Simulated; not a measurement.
# Eu4O4Sn4, PBE: a self-consistent calculation at fixed positions

Program: an electronic-structure code (development build), plane waves with its own PAW datasets. The cell is a known structure type with other elements put in, then strained and with its atoms displaced. It was generated, and needn't be a real material.

## Input

Lengths are in Å, energies in eV and positions fractional. Keys for the starting density, mixing and convergence are left out.

```yaml
crystal:
  lattice:
    - [4.326208, -0.013659, -0.189108]
    - [-2.174933, 3.733646, 0.147776]
    - [-0.75517, 0.245412, 17.151984]
  atoms:
    - { symbol: Eu, position: [0.043729, 0.993899, 0.002392] }
    - { symbol: Eu, position: [0.999204, 0.012344, 0.490938] }
    - { symbol: Eu, position: [0.967433, 0.998282, 0.25945] }
    - { symbol: Eu, position: [0.005617, 0.996851, 0.744105] }
    - { symbol: O, position: [0.659809, 0.29688, 0.162518] }
    - { symbol: O, position: [0.316787, 0.656728, 0.654886] }
    - { symbol: O, position: [0.662712, 0.312535, 0.34009] }
    - { symbol: O, position: [0.301026, 0.663579, 0.841969] }
    - { symbol: Sn, position: [0.349117, 0.711488, 0.11278] }
    - { symbol: Sn, position: [0.671537, 0.346189, 0.621195] }
    - { symbol: Sn, position: [0.346233, 0.673281, 0.380799] }
    - { symbol: Sn, position: [0.664512, 0.319674, 0.888939] }
kpoints:
  mp_grid: { grid: [5, 5, 1], shift: [0.5, 0.0, 0.5] }
magnetization:
  spin_polarized: false
scf:
  occupations: { method: fermi_dirac }
  lower_state_search: "off"
hamiltonian:
  pseudopotentials: { kind: paw }
  xc: pbe
basis:
  ecutwfc: 420
```

## Result

- Free energy: -61405.2119 eV per cell, -5117.1010 eV per atom (its zero depends on the PAW datasets)
- Energy extrapolated to zero smearing: -61403.4970 eV per cell
- Valence electrons: 148
- k-points at the start of the run: 13
- Spin: not polarised

Electrons near each atom are the smooth valence density's integral over a sphere (radii in Å: Eu 1.40, O 0.95, Sn 1.40). The spheres may overlap, only waves up to 11 Å⁻¹ are summed, and the values aren't ionic charges.

| Atom | Electrons |
|---|---|
| Eu 1 | 14.84 |
| Eu 2 | 14.76 |
| Eu 3 | 14.64 |
| Eu 4 | 14.64 |
| O 5 | 5.41 |
| O 6 | 5.43 |
| O 7 | 5.43 |
| O 8 | 5.40 |
| Sn 9 | 12.23 |
| Sn 10 | 12.18 |
| Sn 11 | 12.27 |
| Sn 12 | 12.16 |

Long-wave Fourier components of the smooth valence density, as its integral over the cell times exp(-iG·r), in electrons:

| h k l | d, Å | Re | Im |
|---|---|---|---|
| 0 0 1 | 17.098 | -0.80 | -1.36 |
| 0 0 2 | 8.549 | -3.78 | 1.93 |
| 0 0 3 | 5.699 | 7.17 | -2.29 |
| 0 0 4 | 4.274 | -5.30 | 1.83 |
| 1 -1 0 | 3.740 | 11.9 | -1.51 |
| 1 0 0 | 3.726 | 15.1 | -0.93 |
| 0 1 0 | 3.726 | 20.2 | 0.25 |
| 1 -1 -1 | 3.725 | -15.5 | -5.60 |
| 1 0 -1 | 3.688 | 1.99 | -5.24 |
| 0 1 1 | 3.662 | 9.30 | -3.05 |
| 0 1 -1 | 3.619 | -5.79 | 5.32 |
| 1 0 1 | 3.595 | -5.54 | -1.33 |
| 1 -1 1 | 3.587 | 6.23 | -4.83 |
| 1 -1 -2 | 3.546 | 4.01 | -5.64 |

This state isn't known to be the ground state.
